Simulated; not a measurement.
# Cs3F3, r2SCAN: a self-consistent calculation at fixed positions

Program: an electronic-structure code (development build), plane waves with its own PAW datasets. The cell is a slab in vacuum. It was generated, and needn't be a real material.

## Input

Lengths are in Å, energies in eV and positions fractional. Keys for the starting density, mixing and convergence are left out.

```yaml
crystal:
  lattice:
    - [4.346761, 0.0, 0.0]
    - [-2.030815, -3.811554, 0.0]
    - [0.0, 0.0, 25.63133745]
  atoms:
    - { symbol: Cs, position: [0.737402, 0.315479, 0.400606] }
    - { symbol: Cs, position: [0.42189, 0.635095, 0.53263815] }
    - { symbol: Cs, position: [0.118335, 0.016303, 0.6683747] }
    - { symbol: F, position: [0.435072, 0.621086, 0.3316253] }
    - { symbol: F, position: [0.116262, 0.970593, 0.46527017] }
    - { symbol: F, position: [0.748439, 0.307546, 0.59708527] }
kpoints:
  mp_grid: { grid: [5, 5, 1], shift: [0.0, 0.5, 0.0] }
magnetization:
  spin_polarized: false
scf:
  occupations: { method: gaussian, width: 0.0218 }
  lower_state_search: "off"
hamiltonian:
  pseudopotentials: { kind: paw }
  xc: r2scan
efield:
  axis: 3
  dipole_correction: true
basis:
  ecutwfc: 500
```

## Result

- Free energy: -19491.8681 eV per cell, -3248.6447 eV per atom (its zero depends on the PAW datasets)
- Energy extrapolated to zero smearing: -19491.8635 eV per cell
- Valence electrons: 48
- k-points at the start of the run: 13
- Spin: not polarised

Electrons near each atom are the smooth valence density's integral over a sphere (radii in Å: Cs 1.40, F 0.96). The spheres may overlap, only waves up to 11 Å⁻¹ are summed, and the values aren't ionic charges.

| Atom | Electrons |
|---|---|
| Cs 1 | 6.68 |
| Cs 2 | 6.69 |
| Cs 3 | 6.67 |
| F 4 | 6.55 |
| F 5 | 6.69 |
| F 6 | 6.68 |

Long-wave Fourier components of the smooth valence density, as its integral over the cell times exp(-iG·r), in electrons:

| h k l | d, Å | Re | Im |
|---|---|---|---|
| 0 0 1 | 25.631 | -36.1 | 0.59 |
| 0 0 2 | 12.816 | 11.1 | -0.10 |
| 0 0 3 | 8.544 | 6.70 | -0.31 |
| 0 0 4 | 6.408 | -7.79 | -0.20 |
| 0 0 5 | 5.126 | -0.35 | 0.17 |
| 0 0 6 | 4.272 | 4.82 | 1.98 |
| 1 0 0 | 3.836 | -2.07 | -1.00 |
| 0 1 0 | 3.812 | -0.84 | -1.65 |
| 1 0 1 | 3.794 | -0.29 | 6.11 |
| 1 0 -1 | 3.794 | 1.83 | -6.00 |
| 0 1 1 | 3.770 | 4.78 | 7.29 |
| 0 1 -1 | 3.770 | -4.52 | -3.59 |
| 1 -1 0 | 3.715 | 0.99 | -1.94 |
| 1 -1 1 | 3.676 | 5.59 | 1.80 |

This state isn't known to be the ground state.
